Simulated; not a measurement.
# AlLa3F6, r2SCAN with spin-orbit coupling: a self-consistent calculation at fixed positions

Program: an electronic-structure code (development build), plane waves with its own PAW datasets. The cell is a known structure type with other elements put in, at an estimated volume. It was generated, and needn't be a real material.

## Input

Lengths are in Å, energies in eV and positions fractional. Keys for the starting density, mixing and convergence are left out.

```yaml
crystal:
  lattice:
    - [0.0, 6.087116, 0.0]
    - [3.046425, -3.043558, 4.30436]
    - [3.046425, 3.043558, -4.30436]
  atoms:
    - { symbol: Al, position: [0.0, 0.0, 0.0] }
    - { symbol: La, position: [0.5, 0.5, 0.5] }
    - { symbol: La, position: [0.7515, 0.2515, 0.7485] }
    - { symbol: La, position: [0.2485, 0.7485, 0.2515] }
    - { symbol: F, position: [0.2192, 0.2192, 0.7808] }
    - { symbol: F, position: [0.7808, 0.7808, 0.2192] }
    - { symbol: F, position: [0.2166, 0.2335, 0.2335] }
    - { symbol: F, position: [0.7834, 0.7665, 0.7665] }
    - { symbol: F, position: [0.7834, 0.2335, 0.2335] }
    - { symbol: F, position: [0.2166, 0.7665, 0.7665] }
kpoints:
  mp_grid: { grid: [4, 4, 4], shift: [0.0, 0.0, 0.0] }
magnetization:
  noncollinear: true
  spin_orbit: true
scf:
  occupations: { method: fermi_dirac, width: 0.0132 }
hamiltonian:
  pseudopotentials: { kind: paw_fr }
  xc: r2scan
basis:
  ecutwfc: 500
```

## Result

- Free energy: -24157.6345 eV per cell, -2415.7635 eV per atom (its zero depends on the PAW datasets)
- Energy extrapolated to zero smearing: -24157.6297 eV per cell
- Valence electrons: 78
- k-points at the start of the run: 18
- Spin: spinor wavefunctions, with every site's spin moment under 0.01 μB

Electrons near each atom are the smooth valence density's integral over a sphere (radii in Å: Al 1.40, La 1.40, F 0.96). The spheres may overlap, only waves up to 11 Å⁻¹ are summed, and the values aren't ionic charges.

| Atom | Electrons |
|---|---|
| Al 1 | 3.21 |
| La 2 | 8.43 |
| La 3 | 8.28 |
| La 4 | 8.28 |
| F 5 | 6.78 |
| F 6 | 6.78 |
| F 7 | 6.78 |
| F 8 | 6.78 |
| F 9 | 6.78 |
| F 10 | 6.78 |

Long-wave Fourier components of the smooth valence density, as its integral over the cell times exp(-iG·r), in electrons:

| h k l | d, Å | Re | Im |
|---|---|---|---|
| 0 0 1 | 4.973 | -0.85 | 0.00 |
| 0 1 0 | 4.973 | -0.85 | 0.00 |
| 1 0 0 | 4.970 | 2.01 | 0.00 |
| 1 -1 1 | 4.970 | 2.01 | 0.00 |
| 1 0 1 | 4.306 | 7.63 | 0.00 |
| 1 -1 0 | 4.306 | 7.63 | 0.00 |
| 0 1 -1 | 4.304 | 7.98 | 0.00 |
| 0 1 1 | 3.046 | 2.13 | 0.00 |
| 1 0 -1 | 3.044 | 2.94 | 0.00 |
| 1 1 0 | 3.044 | 2.94 | 0.00 |
| 1 -2 1 | 3.044 | 2.94 | 0.00 |
| 1 -1 2 | 3.044 | 2.94 | 0.00 |
| 2 -1 1 | 3.044 | 3.62 | 0.00 |
| 1 0 2 | 2.597 | -5.06 | 0.00 |

A later search on this cell and these settings reached a lower state, so the state above isn't the ground state.
